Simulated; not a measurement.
# Ru2F6, LDA with spin-orbit coupling: a self-consistent calculation at fixed positions

Program: an electronic-structure code (development build), plane waves with its own PAW datasets. The cell is strained, with displaced atoms. It was generated, and needn't be a real material.

## Input

Lengths are in Å, energies in eV and positions fractional. Keys for the starting density, mixing and convergence are left out.

```yaml
crystal:
  lattice:
    - [0.011525, -2.70105, 3.990022]
    - [2.288238, -1.690208, -4.070945]
    - [3.076123, 1.644211, 4.054805]
  atoms:
    - { symbol: Ru, position: [0.003543, 0.010441, 0.996065], spin: 2, spin_axis: [0.57513, 0.30741, 0.75811] }
    - { symbol: Ru, position: [0.512482, 0.507202, 0.479462], spin: 2, spin_axis: [0.57513, 0.30741, 0.75811] }
    - { symbol: F, position: [0.333321, 0.865335, 0.792636] }
    - { symbol: F, position: [0.131403, 0.238255, 0.713434] }
    - { symbol: F, position: [0.749448, 0.591087, 0.737437] }
    - { symbol: F, position: [0.575388, 0.068649, 0.232281] }
    - { symbol: F, position: [0.943833, 0.76215, 0.261714] }
    - { symbol: F, position: [0.24064, 0.434208, 0.257987] }
kpoints:
  mp_grid: { grid: [5, 4, 4], shift: [0.0, 0.5, 0.0] }
magnetization:
  noncollinear: true
  spin_orbit: true
scf:
  occupations: { method: fermi_dirac }
hamiltonian:
  pseudopotentials: { kind: paw_fr }
  xc: lda
basis:
  ecutwfc: 420
```

## Result

- Free energy: -16276.6852 eV per cell, -2034.5857 eV per atom (its zero depends on the PAW datasets)
- Energy extrapolated to zero smearing: -16276.5904 eV per cell
- Valence electrons: 74
- k-points at the start of the run: 80
- Spin: spinor wavefunctions
- Total spin moment of the cell: about (1.3, 0.1, 0.7) μB

Electrons near each atom are the smooth valence density's integral over a sphere (radii in Å: Ru 1.40, F 0.96). The spheres may overlap, only waves up to 11 Å⁻¹ are summed, and the values aren't ionic charges. The spin moments are the program's own, under a smooth weight round each atom that overlaps its neighbours', so an atom can show some of a neighbour's spin and they needn't add up to the total.

| Atom | Electrons | Spin moment (x, y, z), μB |
|---|---|---|
| Ru 1 | 15.80 | 0.48, 0.04, 0.26 |
| Ru 2 | 15.53 | 0.42, 0.02, 0.20 |
| F 3 | 6.84 | 0.16, 0.01, 0.08 |
| F 4 | 6.72 | 0.09, 0.01, 0.05 |
| F 5 | 6.71 | 0.07, 0.01, 0.03 |
| F 6 | 6.70 | 0.09, 0.01, 0.05 |
| F 7 | 6.67 | 0.07, 0.00, 0.03 |
| F 8 | 6.70 | 0.07, 0.01, 0.04 |

Long-wave Fourier components of the smooth valence density, as its integral over the cell times exp(-iG·r), in electrons:

| h k l | d, Å | Re | Im |
|---|---|---|---|
| 0 0 1 | 4.528 | -0.26 | -1.65 |
| 0 1 0 | 4.128 | -0.27 | 2.64 |
| 1 -1 1 | 4.035 | -0.86 | 2.68 |
| 1 0 0 | 4.015 | 1.76 | -4.18 |
| 0 1 -1 | 3.662 | 24.5 | -0.07 |
| 1 0 1 | 3.584 | 21.0 | 0.57 |
| 1 -1 0 | 3.570 | 22.3 | -1.91 |
| 0 1 1 | 2.670 | 18.3 | 0.82 |
| 1 -1 2 | 2.655 | 17.2 | 1.43 |
| 1 0 -1 | 2.637 | 12.6 | -2.80 |
| 1 -2 1 | 2.482 | -0.61 | 3.25 |
| 1 1 0 | 2.477 | 4.85 | -1.10 |
| 2 -1 1 | 2.409 | 1.10 | -0.31 |
| 0 1 -2 | 2.306 | 5.16 | -1.47 |

This state isn't known to be the ground state.
